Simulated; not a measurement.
# SMnCs2, a composed functional: a self-consistent calculation at fixed positions

Program: an electronic-structure code (development build), plane waves with its own PAW datasets. The system is an isolated atom, molecule or cluster in a periodic box.

## Input

Lengths are in Å, energies in eV and positions fractional. Keys for the starting density, mixing and convergence are left out.

```yaml
crystal:
  lattice:
    - [18.281503, 0.0, 0.0]
    - [0.0, 14.588767, 0.0]
    - [0.0, 0.0, 14.865531]
  atoms:
    - { symbol: S, position: [0.564841649, 0.58187605, 0.399762824] }
    - { symbol: Mn, position: [0.674934474, 0.592653269, 0.492229738], spin: 4.5 }
    - { symbol: Cs, position: [0.537642654, 0.455454068, 0.600237176] }
    - { symbol: Cs, position: [0.325065526, 0.407346731, 0.592990112] }
kpoints:
  mp_grid: { grid: [1, 1, 1], shift: [0.0, 0.0, 0.0] }
magnetization:
  spin_polarized: true
scf:
  occupations: { method: fermi_dirac, width: 0.0207 }
hamiltonian:
  pseudopotentials: { kind: paw }
  xc:
    exchange: { pbe: { weight: 1.0, kappa: 0.531, mu: 0.2742 } }
    correlation: pbe
total_charge: 1
basis:
  ecutwfc: 420
```

## Result

- Free energy: -16229.8434 eV per cell, -4057.4609 eV per atom (its zero depends on the PAW datasets)
- Energy extrapolated to zero smearing: -16229.8432 eV per cell
- Valence electrons: 38
- k-points at the start of the run: 1
- Spin: collinear
- Total spin moment of the cell: about 6.0 μB

Electrons near each atom are the smooth valence density's integral over a sphere (radii in Å: S 1.32, Mn 1.40, Cs 1.40). The spheres may overlap, only waves up to 11 Å⁻¹ are summed, and the values aren't ionic charges. The spin moments are the program's own, from other spheres that don't overlap.

| Atom | Electrons | Spin moment, μB |
|---|---|---|
| S 1 | 5.07 | 0.18 |
| Mn 2 | 13.70 | 4.28 |
| Cs 3 | 6.66 | 0.03 |
| Cs 4 | 6.65 | 0.03 |

Long-wave Fourier components of the smooth valence density, as its integral over the cell times exp(-iG·r), in electrons:

| h k l | d, Å | Re | Im |
|---|---|---|---|
| 1 0 0 | 18.282 | -24.2 | 10.4 |
| 0 0 1 | 14.866 | -32.7 | 4.68 |
| 0 1 0 | 14.589 | -32.0 | 4.54 |
| 1 0 1 | 11.534 | 24.9 | -13.3 |
| 1 0 -1 | 11.534 | 15.5 | -7.77 |
| 1 1 0 | 11.403 | 9.24 | -11.2 |
| 1 -1 0 | 11.403 | 32.0 | -6.53 |
| 0 1 1 | 10.412 | 33.1 | -9.22 |
| 0 1 -1 | 10.412 | 21.8 | -0.90 |
| 2 0 0 | 9.141 | -1.66 | -13.1 |
| 1 1 1 | 9.048 | -14.5 | 13.4 |
| 1 1 -1 | 9.048 | 0.77 | 9.59 |
| 1 -1 1 | 9.048 | -27.4 | 9.74 |
| 1 -1 -1 | 9.048 | -27.8 | 3.06 |

This state isn't known to be the ground state.
